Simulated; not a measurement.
# O8W2K4, PBE: a self-consistent calculation at fixed positions

Program: an electronic-structure code (development build), plane waves with its own PAW datasets. The cell matches entry 2107025 of the Crystallography Open Database, at 1.012 times its volume per atom.

## Input

Lengths are in Å, energies in eV and positions fractional. Keys for the starting density, mixing and convergence are left out.

```yaml
crystal:
  lattice:
    - [0.0, 6.129373, 0.0]
    - [6.219732, -3.064687, 0.0]
    - [3.322552, 0.0, -6.824336]
  atoms:
    - { symbol: O, position: [0.336, 0.672, 0.623] }
    - { symbol: O, position: [0.664, 0.328, 0.377] }
    - { symbol: W, position: [0.1755, 0.351, 0.7725] }
    - { symbol: W, position: [0.8245, 0.649, 0.2275] }
    - { symbol: O, position: [0.084, 0.168, 0.649] }
    - { symbol: O, position: [0.916, 0.832, 0.351] }
    - { symbol: O, position: [0.38, 0.282, 0.926] }
    - { symbol: O, position: [0.098, 0.718, 0.074] }
    - { symbol: O, position: [0.62, 0.718, 0.074] }
    - { symbol: O, position: [0.902, 0.282, 0.926] }
    - { symbol: K, position: [0.846, 0.692, 0.741] }
    - { symbol: K, position: [0.154, 0.308, 0.259] }
    - { symbol: K, position: [0.51, 0.02, 0.765] }
    - { symbol: K, position: [0.49, 0.98, 0.235] }
kpoints:
  mp_grid: { grid: [4, 3, 3], shift: [0.5, 0.0, 0.0] }
magnetization:
  spin_polarized: false
scf:
  occupations: { method: fermi_dirac }
  lower_state_search: "off"
hamiltonian:
  pseudopotentials: { kind: paw }
  xc: pbe
basis:
  ecutwfc: 420
```

## Result

- Free energy: -31471.4833 eV per cell, -2247.9631 eV per atom (its zero depends on the PAW datasets)
- Energy extrapolated to zero smearing: -31471.4833 eV per cell
- Valence electrons: 112
- k-points at the start of the run: 18
- Spin: not polarised

Electrons near each atom are the smooth valence density's integral over a sphere (radii in Å: O 0.95, W 1.40, K 1.40). The spheres may overlap, only waves up to 11 Å⁻¹ are summed, and the values aren't ionic charges.

| Atom | Electrons |
|---|---|
| O 1 | 5.71 |
| O 2 | 5.71 |
| W 3 | 14.00 |
| W 4 | 14.00 |
| O 5 | 5.77 |
| O 6 | 5.77 |
| O 7 | 5.72 |
| O 8 | 5.72 |
| O 9 | 5.72 |
| O 10 | 5.72 |
| K 11 | 7.85 |
| K 12 | 7.85 |
| K 13 | 7.84 |
| K 14 | 7.84 |

Long-wave Fourier components of the smooth valence density, as its integral over the cell times exp(-iG·r), in electrons:

| h k l | d, Å | Re | Im |
|---|---|---|---|
| 0 0 1 | 6.824 | 9.56 | 0.00 |
| 0 1 1 | 5.725 | 13.0 | 0.00 |
| 0 1 0 | 5.592 | -8.05 | 0.00 |
| 1 0 0 | 5.375 | 8.48 | 0.00 |
| 1 -1 0 | 5.375 | 8.48 | 0.00 |
| 1 -1 -1 | 4.734 | 16.3 | 0.00 |
| 1 0 1 | 4.734 | 16.3 | 0.00 |
| 1 0 -1 | 3.847 | -16.9 | 0.00 |
| 1 -1 1 | 3.847 | -16.9 | 0.00 |
| 0 1 2 | 3.727 | 20.5 | 0.00 |
| 0 1 -1 | 3.618 | -17.0 | 0.00 |
| 1 -2 -1 | 3.417 | -9.63 | 0.00 |
| 1 1 1 | 3.417 | -9.63 | 0.00 |
| 0 0 2 | 3.412 | -28.7 | 0.00 |

This state isn't known to be the ground state.
